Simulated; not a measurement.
# Rb4P6, Hartree-Fock: a self-consistent calculation at fixed positions

Program: an electronic-structure code (development build), plane waves with its own PAW datasets. The cell is a known structure type with other elements put in, at an estimated volume. It was generated, and needn't be a real material.

## Input

Lengths are in Å, energies in eV and positions fractional. Keys for the starting density, mixing and convergence are left out.

```yaml
crystal:
  lattice:
    - [-4.956119, 0.0, 4.690719]
    - [4.956119, 0.0, 4.690719]
    - [0.0, 7.454556, 4.690719]
  atoms:
    - { symbol: Rb, position: [0.75, 0.25, 0.5] }
    - { symbol: Rb, position: [0.25, 0.75, 0.5] }
    - { symbol: P, position: [0.1246, 0.1246, 0.1424] }
    - { symbol: P, position: [0.267, 0.267, 0.8576] }
    - { symbol: P, position: [0.8754, 0.8754, 0.8576] }
    - { symbol: P, position: [0.733, 0.733, 0.1424] }
    - { symbol: P, position: [0.8565, 0.8565, 0.287] }
    - { symbol: P, position: [0.1435, 0.1435, 0.713] }
    - { symbol: Rb, position: [0.71227, 0.28773, 0.0] }
    - { symbol: Rb, position: [0.28773, 0.71227, 0.0] }
kpoints:
  mp_grid: { grid: [2, 2, 1], shift: [0, 0, 0] }
magnetization:
  spin_polarized: false
scf:
  occupations: { method: fermi_dirac, width: 0.06 }
hamiltonian:
  pseudopotentials: { kind: paw }
  xc: hf
basis:
  ecutwfc: 420
```

## Result

The hybrid ran on the mesh above. Its free energy and density were then corrected to a 3×3×3 mesh, by adding the change that a PBE run showed between the two meshes.

- Free energy: -17367.8870 eV per cell, -1736.7887 eV per atom (its zero depends on the PAW datasets)
- Valence electrons: 66
- k-points at the start of the run: 3
- Spin: not polarised

Electrons near each atom are the smooth valence density's integral over a sphere (radii in Å: Rb 1.40, P 1.39). The spheres may overlap, only waves up to 11 Å⁻¹ are summed, and the values aren't ionic charges.

| Atom | Electrons |
|---|---|
| Rb 1 | 7.44 |
| Rb 2 | 7.44 |
| P 3 | 4.79 |
| P 4 | 4.80 |
| P 5 | 4.79 |
| P 6 | 4.80 |
| P 7 | 4.77 |
| P 8 | 4.77 |
| Rb 9 | 7.46 |
| Rb 10 | 7.46 |

Long-wave Fourier components of the smooth valence density, as its integral over the cell times exp(-iG·r), in electrons:

| h k l | d, Å | Re | Im |
|---|---|---|---|
| 0 0 1 | 7.455 | 8.81 | 0.00 |
| 0 1 0 | 6.197 | 6.43 | 0.00 |
| 0 1 1 | 6.197 | 6.42 | 0.00 |
| 1 0 0 | 6.197 | 6.43 | 0.00 |
| 1 0 1 | 6.197 | 6.42 | 0.00 |
| 1 -1 0 | 4.956 | -3.37 | 0.00 |
| 1 1 1 | 4.691 | -4.01 | 0.00 |
| 1 -1 1 | 4.127 | 6.97 | 0.00 |
| 1 -1 -1 | 4.127 | 6.97 | 0.00 |
| 0 1 2 | 4.015 | -6.99 | 0.00 |
| 0 1 -1 | 4.015 | -7.01 | 0.00 |
| 1 0 2 | 4.015 | -6.99 | 0.00 |
| 1 0 -1 | 4.015 | -7.01 | 0.00 |
| 1 1 0 | 3.970 | 14.9 | 0.00 |

This state isn't known to be the ground state.
